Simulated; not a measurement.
# Br2PC5H3, r2SCAN +U: a self-consistent calculation at fixed positions

Program: an electronic-structure code (development build), plane waves with its own PAW datasets. The cell is a known structure type with other elements put in, at an estimated volume. It was generated, and needn't be a real material.

## Input

Lengths are in Å, energies in eV and positions fractional. Keys for the starting density, mixing and convergence are left out.

```yaml
crystal:
  lattice:
    - [-3.250522, 0.0, 2.960054]
    - [3.250522, 0.0, 2.960054]
    - [0.0, 8.126903, 2.960054]
  atoms:
    - { symbol: Br, position: [0.02609, 0.02609, 0.65822] }
    - { symbol: Br, position: [0.68431, 0.68431, 0.34178] }
    - { symbol: P, position: [0.7865, 0.7865, 0.0] }
    - { symbol: C, position: [0.7396, 0.7396, 0.8684] }
    - { symbol: C, position: [0.608, 0.608, 0.1316] }
    - { symbol: C, position: [0.5213, 0.5213, 0.858] }
    - { symbol: C, position: [0.3793, 0.3793, 0.142] }
    - { symbol: H, position: [0.493913, 0.493913, 0.747531] }
    - { symbol: H, position: [0.241444, 0.241444, 0.252469] }
    - { symbol: C, position: [0.342, 0.342, 0.0] }
    - { symbol: H, position: [0.169305, 0.169305, 0.0] }
kpoints:
  mp_grid: { grid: [4, 4, 3], shift: [0.0, 0.0, 0.5] }
magnetization:
  spin_polarized: false
scf:
  occupations: { method: fermi_dirac }
  lower_state_search: "off"
hamiltonian:
  pseudopotentials: { kind: paw }
  xc: r2scan
  hubbard:
    projectors: all-electron-ortho-atomic
    sites: [{ species: C, l: p, u_eff: 5.37 }]
basis:
  ecutwfc: 500
```

## Result

- Free energy: -7614.2906 eV per cell, -692.2082 eV per atom (its zero depends on the PAW datasets)
- Energy extrapolated to zero smearing: -7614.2906 eV per cell
- Valence electrons: 42
- k-points at the start of the run: 17
- Spin: not polarised

Electrons near each atom are the smooth valence density's integral over a sphere (radii in Å: Br 1.40, P 1.39, C 1.06, H 0.66). The spheres may overlap, only waves up to 11 Å⁻¹ are summed, and the values aren't ionic charges.

| Atom | Electrons |
|---|---|
| Br 1 | 6.13 |
| Br 2 | 6.13 |
| P 3 | 7.98 |
| C 4 | 5.20 |
| C 5 | 5.20 |
| C 6 | 5.01 |
| C 7 | 5.01 |
| H 8 | 0.96 |
| H 9 | 0.96 |
| C 10 | 5.14 |
| H 11 | 0.97 |

Eigenvalues of the Hubbard occupation matrices (for one spin):

- C 4 2p: 0.48 0.63 0.64
- C 5 2p: 0.48 0.63 0.64
- C 6 2p: 0.39 0.53 0.60
- C 7 2p: 0.39 0.53 0.60
- C 10 2p: 0.51 0.53 0.59

Long-wave Fourier components of the smooth valence density, as its integral over the cell times exp(-iG·r), in electrons:

| h k l | d, Å | Re | Im |
|---|---|---|---|
| 0 0 1 | 8.127 | 11.8 | 0.00 |
| 0 1 0 | 4.227 | -6.42 | 5.56 |
| 0 1 1 | 4.227 | -6.42 | 5.56 |
| 1 0 0 | 4.227 | -6.42 | 5.56 |
| 1 0 1 | 4.227 | -6.42 | 5.56 |
| 0 1 2 | 3.405 | -6.20 | -4.14 |
| 0 1 -1 | 3.405 | -6.20 | -4.14 |
| 1 0 2 | 3.405 | -6.20 | -4.14 |
| 1 0 -1 | 3.405 | -6.20 | -4.14 |
| 1 -1 0 | 3.251 | 23.3 | 0.00 |
| 1 -1 1 | 3.018 | 8.34 | 0.00 |
| 1 -1 -1 | 3.018 | 8.34 | 0.00 |
| 1 1 1 | 2.960 | -3.50 | 7.58 |
| 1 1 0 | 2.781 | -1.47 | -1.40 |

This state isn't known to be the ground state.
